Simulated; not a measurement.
# Li4Pt8, LDA: a self-consistent calculation at fixed positions

Program: an electronic-structure code (development build), plane waves with its own PAW datasets. The cell is a slab in vacuum. It was generated, and needn't be a real material.

## Input

Lengths are in Å, energies in eV and positions fractional. Keys for the starting density, mixing and convergence are left out.

```yaml
crystal:
  lattice:
    - [5.203423, 0.0, 0.0]
    - [2.639743, -4.602286, 0.0]
    - [0.0, 0.0, 23.80307976]
  atoms:
    - { symbol: Li, position: [0.166156, 0.195228, 0.42529621] }
    - { symbol: Li, position: [0.456492, 0.569428, 0.60225061] }
    - { symbol: Li, position: [0.486627, 0.52354, 0.46450165] }
    - { symbol: Li, position: [0.796427, 0.86968, 0.64290335] }
    - { symbol: Pt, position: [0.672716, 0.689257, 0.35924696] }
    - { symbol: Pt, position: [0.981245, 0.035404, 0.53194203] }
    - { symbol: Pt, position: [0.691472, 0.175543, 0.35709665] }
    - { symbol: Pt, position: [0.981767, 0.518817, 0.53490192] }
    - { symbol: Pt, position: [0.819369, 0.86999, 0.44345121] }
    - { symbol: Pt, position: [0.119916, 0.206957, 0.6208806] }
    - { symbol: Pt, position: [0.190165, 0.695431, 0.36309572] }
    - { symbol: Pt, position: [0.491298, 0.02289, 0.53566275] }
kpoints:
  mp_grid: { grid: [4, 4, 1], shift: [0.5, 0.5, 0.0] }
magnetization:
  spin_polarized: false
scf:
  occupations: { method: methfessel_paxton, width: 0.0243 }
  lower_state_search: "off"
hamiltonian:
  pseudopotentials: { kind: paw }
  xc: lda
efield:
  axis: 3
  dipole_correction: true
  amplitude: 0.031
basis:
  ecutwfc: 420
```

## Result

- Free energy: -98765.2941 eV per cell, -8230.4412 eV per atom (its zero depends on the PAW datasets)
- Energy extrapolated to zero smearing: -98765.2943 eV per cell
- Valence electrons: 156
- k-points at the start of the run: 8
- Spin: not polarised

Electrons near each atom are the smooth valence density's integral over a sphere (radii in Å: Li 1.40, Pt 1.40). The spheres may overlap, only waves up to 11 Å⁻¹ are summed, and the values aren't ionic charges.

| Atom | Electrons |
|---|---|
| Li 1 | 2.56 |
| Li 2 | 2.47 |
| Li 3 | 2.58 |
| Li 4 | 2.40 |
| Pt 5 | 17.04 |
| Pt 6 | 17.16 |
| Pt 7 | 17.00 |
| Pt 8 | 17.13 |
| Pt 9 | 17.20 |
| Pt 10 | 17.02 |
| Pt 11 | 17.05 |
| Pt 12 | 17.13 |

Long-wave Fourier components of the smooth valence density, as its integral over the cell times exp(-iG·r), in electrons:

| h k l | d, Å | Re | Im |
|---|---|---|---|
| 0 0 1 | 23.803 | -126 | -21.8 |
| 0 0 2 | 11.902 | 56.1 | 21.4 |
| 0 0 3 | 7.934 | 7.35 | 3.67 |
| 0 0 4 | 5.951 | -29.7 | -35.2 |
| 0 0 5 | 4.761 | 10.6 | 50.5 |
| 0 1 0 | 4.602 | 21.9 | 7.70 |
| 1 1 0 | 4.546 | -13.3 | 9.02 |
| 0 1 1 | 4.519 | 0.78 | -0.79 |
| 0 1 -1 | 4.519 | -42.3 | -10.5 |
| 1 0 0 | 4.514 | 21.3 | 17.4 |
| 1 1 1 | 4.465 | 32.6 | -21.8 |
| 1 1 -1 | 4.465 | -3.61 | 5.90 |
| 1 0 1 | 4.435 | -1.93 | -1.75 |
| 1 0 -1 | 4.435 | -38.6 | -25.9 |

This state isn't known to be the ground state.
